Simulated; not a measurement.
# Br3F5, r2SCAN: a self-consistent calculation at fixed positions

Program: an electronic-structure code (development build), plane waves with its own PAW datasets. The cell is a crystal's, with a point defect. It was generated, and needn't be a real material.

## Input

Lengths are in Å, energies in eV and positions fractional. Keys for the starting density, mixing and convergence are left out.

```yaml
crystal:
  lattice:
    - [3.078568, 5.354962, -0.031418]
    - [-3.062073, 5.345439, -0.029671]
    - [-0.001919, -0.038725, 6.80478]
  atoms:
    - { symbol: Br, position: [0.495699, 0.500129, 0.005272] }
    - { symbol: Br, position: [0.474336, 0.981168, 0.328998] }
    - { symbol: Br, position: [0.971791, 0.49373, 0.67784] }
    - { symbol: F, position: [0.772068, 0.448834, 0.851169] }
    - { symbol: F, position: [0.56187, 0.221807, 0.159312] }
    - { symbol: F, position: [0.80228, 0.785507, 0.498739] }
    - { symbol: F, position: [0.232564, 0.572511, 0.803613] }
    - { symbol: F, position: [0.402543, 0.794625, 0.168237] }
kpoints:
  mp_grid: { grid: [4, 4, 3], shift: [0.5, 0.0, 0.0] }
magnetization:
  spin_polarized: false
scf:
  occupations: { method: fermi_dirac, width: 0.0782 }
  lower_state_search: "off"
hamiltonian:
  pseudopotentials: { kind: paw }
  xc: r2scan
total_charge: -1
basis:
  ecutwfc: 500
```

## Result

- Free energy: -12408.6181 eV per cell, -1551.0773 eV per atom (its zero depends on the PAW datasets)
- Energy extrapolated to zero smearing: -12408.5579 eV per cell
- Valence electrons: 57
- k-points at the start of the run: 24
- Spin: not polarised

Electrons near each atom are the smooth valence density's integral over a sphere (radii in Å: Br 1.40, F 0.96). The spheres may overlap, only waves up to 11 Å⁻¹ are summed, and the values aren't ionic charges.

| Atom | Electrons |
|---|---|
| Br 1 | 6.74 |
| Br 2 | 6.51 |
| Br 3 | 6.50 |
| F 4 | 6.80 |
| F 5 | 6.72 |
| F 6 | 6.71 |
| F 7 | 6.71 |
| F 8 | 6.81 |

Long-wave Fourier components of the smooth valence density, as its integral over the cell times exp(-iG·r), in electrons:

| h k l | d, Å | Re | Im |
|---|---|---|---|
| 0 0 1 | 6.804 | 6.66 | 0.11 |
| 1 1 0 | 5.350 | -3.75 | 1.12 |
| 1 0 0 | 5.333 | -12.6 | 4.75 |
| 0 1 0 | 5.319 | -12.6 | 7.38 |
| 1 1 -1 | 4.229 | 17.4 | -3.10 |
| 1 0 -1 | 4.210 | -9.52 | -23.1 |
| 0 1 -1 | 4.201 | -9.35 | 13.0 |
| 1 0 1 | 4.185 | -12.3 | 13.3 |
| 1 1 1 | 4.183 | 15.6 | -3.38 |
| 0 1 1 | 4.180 | -10.1 | -26.7 |
| 0 0 2 | 3.402 | -6.37 | -1.01 |
| 2 1 0 | 3.088 | -3.85 | -5.94 |
| 1 2 0 | 3.080 | -2.36 | -3.31 |
| 1 -1 0 | 3.070 | -9.80 | -2.50 |

This state isn't known to be the ground state.
